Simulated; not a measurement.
# HF6Pd, PBE: a self-consistent calculation at fixed positions

Program: an electronic-structure code (development build), plane waves with its own PAW datasets. The cell is a known structure type with other elements put in, at an estimated volume. It was generated, and needn't be a real material.

## Input

Lengths are in Å, energies in eV and positions fractional. Keys for the starting density, mixing and convergence are left out.

```yaml
crystal:
  lattice:
    - [2.43644, 4.220037, 0.0]
    - [-2.43644, 4.220037, 0.0]
    - [-2.43644, 1.406676, 4.566171]
  atoms:
    - { symbol: H, position: [0.5, 0.0, 0.5] }
    - { symbol: F, position: [0.249, 0.846, 0.79] }
    - { symbol: F, position: [0.905, 0.459, 0.79] }
    - { symbol: F, position: [0.636, 0.115, 0.79] }
    - { symbol: F, position: [0.751, 0.154, 0.21] }
    - { symbol: F, position: [0.095, 0.541, 0.21] }
    - { symbol: F, position: [0.364, 0.885, 0.21] }
    - { symbol: Pd, position: [0.0, 0.0, 0.0] }
kpoints:
  mp_grid: { grid: [5, 5, 4], shift: [0.0, 0.5, 0.0] }
magnetization:
  spin_polarized: false
scf:
  occupations: { method: gaussian, width: 0.0748 }
  lower_state_search: "off"
hamiltonian:
  pseudopotentials: { kind: paw }
  xc: pbe
basis:
  ecutwfc: 420
```

## Result

- Free energy: -11826.9717 eV per cell, -1478.3715 eV per atom (its zero depends on the PAW datasets)
- Energy extrapolated to zero smearing: -11826.9579 eV per cell
- Valence electrons: 61
- k-points at the start of the run: 51
- Spin: not polarised

Electrons near each atom are the smooth valence density's integral over a sphere (radii in Å: H 0.66, F 0.96, Pd 1.40). The spheres may overlap, only waves up to 11 Å⁻¹ are summed, and the values aren't ionic charges.

| Atom | Electrons |
|---|---|
| H 1 | 0.22 |
| F 2 | 6.71 |
| F 3 | 6.71 |
| F 4 | 6.71 |
| F 5 | 6.71 |
| F 6 | 6.71 |
| F 7 | 6.71 |
| Pd 8 | 19.77 |

Long-wave Fourier components of the smooth valence density, as its integral over the cell times exp(-iG·r), in electrons:

| h k l | d, Å | Re | Im |
|---|---|---|---|
| 0 0 1 | 4.566 | 23.0 | 0.00 |
| 0 1 1 | 4.033 | 15.1 | 0.00 |
| 1 0 0 | 4.033 | 15.1 | 0.00 |
| 1 1 0 | 4.033 | 15.1 | 0.00 |
| 0 1 0 | 3.593 | 17.1 | 0.00 |
| 1 0 -1 | 3.593 | 17.1 | 0.00 |
| 1 1 1 | 3.593 | 17.1 | 0.00 |
| 0 1 2 | 2.659 | 7.74 | 0.00 |
| 1 0 1 | 2.659 | 7.74 | 0.00 |
| 1 1 -1 | 2.659 | 7.74 | 0.00 |
| 1 -1 -1 | 2.436 | -3.97 | 0.00 |
| 1 2 1 | 2.436 | -3.97 | 0.00 |
| 2 1 0 | 2.436 | -3.97 | 0.00 |
| 0 1 -1 | 2.298 | 8.52 | 0.00 |

This state isn't known to be the ground state.
